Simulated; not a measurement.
# ReTmO6Ba2, PBE: a self-consistent calculation at fixed positions

Program: an electronic-structure code (development build), plane waves with its own PAW datasets. The cell matches entry 1534226 of the Crystallography Open Database, at 1.027 times its volume per atom.

## Input

Lengths are in Å, energies in eV and positions fractional. Keys for the starting density, mixing and convergence are left out.

```yaml
crystal:
  lattice:
    - [0.0, 4.207948, 4.207948]
    - [4.207948, 0.0, 4.207948]
    - [4.207948, 4.207948, 0.0]
  atoms:
    - { symbol: Re, position: [0.0, 0.0, 0.0] }
    - { symbol: Tm, position: [0.5, 0.5, 0.5] }
    - { symbol: O, position: [0.75, 0.25, 0.25] }
    - { symbol: O, position: [0.25, 0.75, 0.25] }
    - { symbol: O, position: [0.25, 0.75, 0.75] }
    - { symbol: O, position: [0.75, 0.25, 0.75] }
    - { symbol: O, position: [0.25, 0.25, 0.75] }
    - { symbol: O, position: [0.75, 0.75, 0.25] }
    - { symbol: Ba, position: [0.25, 0.25, 0.25] }
    - { symbol: Ba, position: [0.75, 0.75, 0.75] }
kpoints:
  mp_grid: { grid: [4, 4, 4], shift: [0.0, 0.0, 0.0] }
magnetization:
  spin_polarized: false
scf:
  occupations: { method: fermi_dirac }
  lower_state_search: "off"
hamiltonian:
  pseudopotentials: { kind: paw }
  xc: pbe
basis:
  ecutwfc: 420
```

## Result

- Free energy: -39092.3312 eV per cell, -3909.2331 eV per atom (its zero depends on the PAW datasets)
- Energy extrapolated to zero smearing: -39092.1375 eV per cell
- Valence electrons: 94
- k-points at the start of the run: 8
- Spin: not polarised

Electrons near each atom are the smooth valence density's integral over a sphere (radii in Å: Re 1.40, Tm 1.40, O 0.95, Ba 1.40). The spheres may overlap, only waves up to 11 Å⁻¹ are summed, and the values aren't ionic charges.

| Atom | Electrons |
|---|---|
| Re 1 | 13.59 |
| Tm 2 | 21.59 |
| O 3 | 5.66 |
| O 4 | 5.66 |
| O 5 | 5.66 |
| O 6 | 5.66 |
| O 7 | 5.66 |
| O 8 | 5.66 |
| Ba 9 | 7.37 |
| Ba 10 | 7.37 |

Long-wave Fourier components of the smooth valence density, as its integral over the cell times exp(-iG·r), in electrons:

| h k l | d, Å | Re | Im |
|---|---|---|---|
| 0 0 1 | 4.859 | -7.93 | 0.00 |
| 0 1 0 | 4.859 | -7.93 | 0.00 |
| 1 0 0 | 4.859 | -7.93 | 0.00 |
| 1 1 1 | 4.859 | -7.93 | 0.00 |
| 0 1 1 | 4.208 | 28.5 | 0.00 |
| 1 0 1 | 4.208 | 28.5 | 0.00 |
| 1 1 0 | 4.208 | 28.5 | 0.00 |
| 1 2 1 | 2.975 | 21.4 | 0.00 |
| 2 1 1 | 2.975 | 21.4 | 0.00 |
| 0 1 -1 | 2.975 | 21.4 | 0.00 |
| 1 0 -1 | 2.975 | 21.4 | 0.00 |
| 1 1 2 | 2.975 | 21.4 | 0.00 |
| 1 -1 0 | 2.975 | 21.4 | 0.00 |
| 0 1 2 | 2.538 | -7.52 | 0.00 |

This state isn't known to be the ground state.
